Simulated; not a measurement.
# RbNbO3, PBE: a self-consistent calculation at fixed positions

Program: an electronic-structure code (development build), plane waves with its own PAW datasets. The cell is strained, with displaced atoms. It was generated, and needn't be a real material.

## Input

Lengths are in Å, energies in eV and positions fractional. Keys for the starting density, mixing and convergence are left out.

```yaml
crystal:
  lattice:
    - [-3.838171, -0.052305, -0.024307]
    - [-0.020276, -2.903784, 2.882255]
    - [0.05597, 2.890415, 2.868984]
  atoms:
    - { symbol: Rb, position: [0.004845, 0.023628, 0.043121] }
    - { symbol: Nb, position: [0.513328, 0.512991, 0.504449] }
    - { symbol: O, position: [0.010154, 0.558915, 0.568145] }
    - { symbol: O, position: [0.494875, 0.054338, 0.53667] }
    - { symbol: O, position: [0.496598, 0.536638, 0.051759] }
kpoints:
  mp_grid: { grid: [5, 5, 5], shift: [0.5, 0.0, 0.0] }
magnetization:
  spin_polarized: false
scf:
  occupations: { method: fermi_dirac }
  lower_state_search: "off"
hamiltonian:
  pseudopotentials: { kind: paw }
  xc: pbe
basis:
  ecutwfc: 420
```

## Result

- Free energy: -9526.3952 eV per cell, -1905.2790 eV per atom (its zero depends on the PAW datasets)
- Energy extrapolated to zero smearing: -9526.3952 eV per cell
- Valence electrons: 40
- k-points at the start of the run: 63
- Spin: not polarised

Electrons near each atom are the smooth valence density's integral over a sphere (radii in Å: Rb 1.40, Nb 1.40, O 0.95). The spheres may overlap, only waves up to 11 Å⁻¹ are summed, and the values aren't ionic charges.

| Atom | Electrons |
|---|---|
| Rb 1 | 7.61 |
| Nb 2 | 12.23 |
| O 3 | 5.81 |
| O 4 | 5.75 |
| O 5 | 5.77 |

Long-wave Fourier components of the smooth valence density, as the integral over the cell of the density times exp(-iG·r), in electrons:

| h k l | d, Å | Re | Im |
|---|---|---|---|
| 0 1 0 | 4.091 | -7.92 | 1.14 |
| 0 0 1 | 4.071 | -7.95 | 0.35 |
| 1 0 0 | 3.837 | -7.84 | -0.07 |
| 0 1 -1 | 2.896 | 5.95 | 0.46 |
| 0 1 1 | 2.875 | 5.58 | -0.68 |
| 1 0 -1 | 2.832 | 6.01 | -1.38 |
| 1 1 0 | 2.813 | 6.04 | 0.58 |
| 1 -1 0 | 2.785 | 5.92 | -1.41 |
| 1 0 1 | 2.754 | 5.89 | 0.72 |
| 1 1 -1 | 2.342 | 8.94 | 1.05 |
| 1 -1 -1 | 2.315 | 6.42 | 7.46 |
| 1 1 1 | 2.287 | 6.22 | -6.70 |
| 1 -1 1 | 2.282 | 8.56 | -0.44 |
| 0 2 0 | 2.046 | 13.3 | -6.77 |

This state isn't known to be the ground state.
